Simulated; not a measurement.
# Er2Cd4, PBE: a self-consistent calculation at fixed positions

Program: an electronic-structure code (development build), plane waves with its own PAW datasets. The cell is a known structure type with other elements put in, at an estimated volume. It was generated, and needn't be a real material.

## Input

Lengths are in Å, energies in eV and positions fractional. Keys for the starting density, mixing and convergence are left out.

```yaml
crystal:
  lattice:
    - [0.0, 4.321523, 4.321523]
    - [4.321523, 0.0, 4.321523]
    - [4.321523, 4.321523, 0.0]
  atoms:
    - { symbol: Er, position: [0.0, 0.0, 0.0] }
    - { symbol: Er, position: [0.25, 0.25, 0.25] }
    - { symbol: Cd, position: [0.625, 0.625, 0.625] }
    - { symbol: Cd, position: [0.125, 0.625, 0.625] }
    - { symbol: Cd, position: [0.625, 0.625, 0.125] }
    - { symbol: Cd, position: [0.625, 0.125, 0.625] }
kpoints:
  mp_grid: { grid: [4, 4, 4], shift: [0.0, 0.0, 0.0] }
magnetization:
  spin_polarized: false
scf:
  occupations: { method: cold, width: 0.2573 }
  lower_state_search: "off"
hamiltonian:
  pseudopotentials: { kind: paw }
  xc: pbe
basis:
  ecutwfc: 420
```

## Result

- Free energy: -57191.0433 eV per cell, -9531.8406 eV per atom (its zero depends on the PAW datasets)
- Energy extrapolated to zero smearing: -57191.0148 eV per cell
- Valence electrons: 124
- k-points at the start of the run: 8
- Spin: not polarised

Electrons near each atom are the smooth valence density's integral over a sphere (radii in Å: Er 1.40, Cd 1.40). The spheres may overlap, only waves up to 11 Å⁻¹ are summed, and the values aren't ionic charges.

| Atom | Electrons |
|---|---|
| Er 1 | 19.92 |
| Er 2 | 19.92 |
| Cd 3 | 18.73 |
| Cd 4 | 18.73 |
| Cd 5 | 18.73 |
| Cd 6 | 18.73 |

Long-wave Fourier components of the smooth valence density, as the integral over the cell of the density times exp(-iG·r), in electrons:

| h k l | d, Å | Re | Im |
|---|---|---|---|
| 0 0 1 | 4.990 | -5.77 | 5.77 |
| 0 1 0 | 4.990 | -5.77 | 5.77 |
| 1 0 0 | 4.990 | -5.77 | 5.77 |
| 1 1 1 | 4.990 | -5.77 | -5.77 |
| 0 1 -1 | 3.056 | 29.4 | 0.00 |
| 1 0 -1 | 3.056 | 29.4 | 0.00 |
| 1 1 2 | 3.056 | 29.4 | 0.00 |
| 1 2 1 | 3.056 | 29.4 | 0.00 |
| 1 -1 0 | 3.056 | 29.4 | 0.00 |
| 2 1 1 | 3.056 | 29.4 | 0.00 |
| 0 1 2 | 2.606 | 30.4 | 30.4 |
| 0 2 1 | 2.606 | 30.4 | 30.4 |
| 1 0 2 | 2.606 | 30.4 | 30.4 |
| 1 1 -1 | 2.606 | 30.4 | -30.4 |

This state isn't known to be the ground state. Spin polarisation was switched off, and a magnetic state may lie much lower.
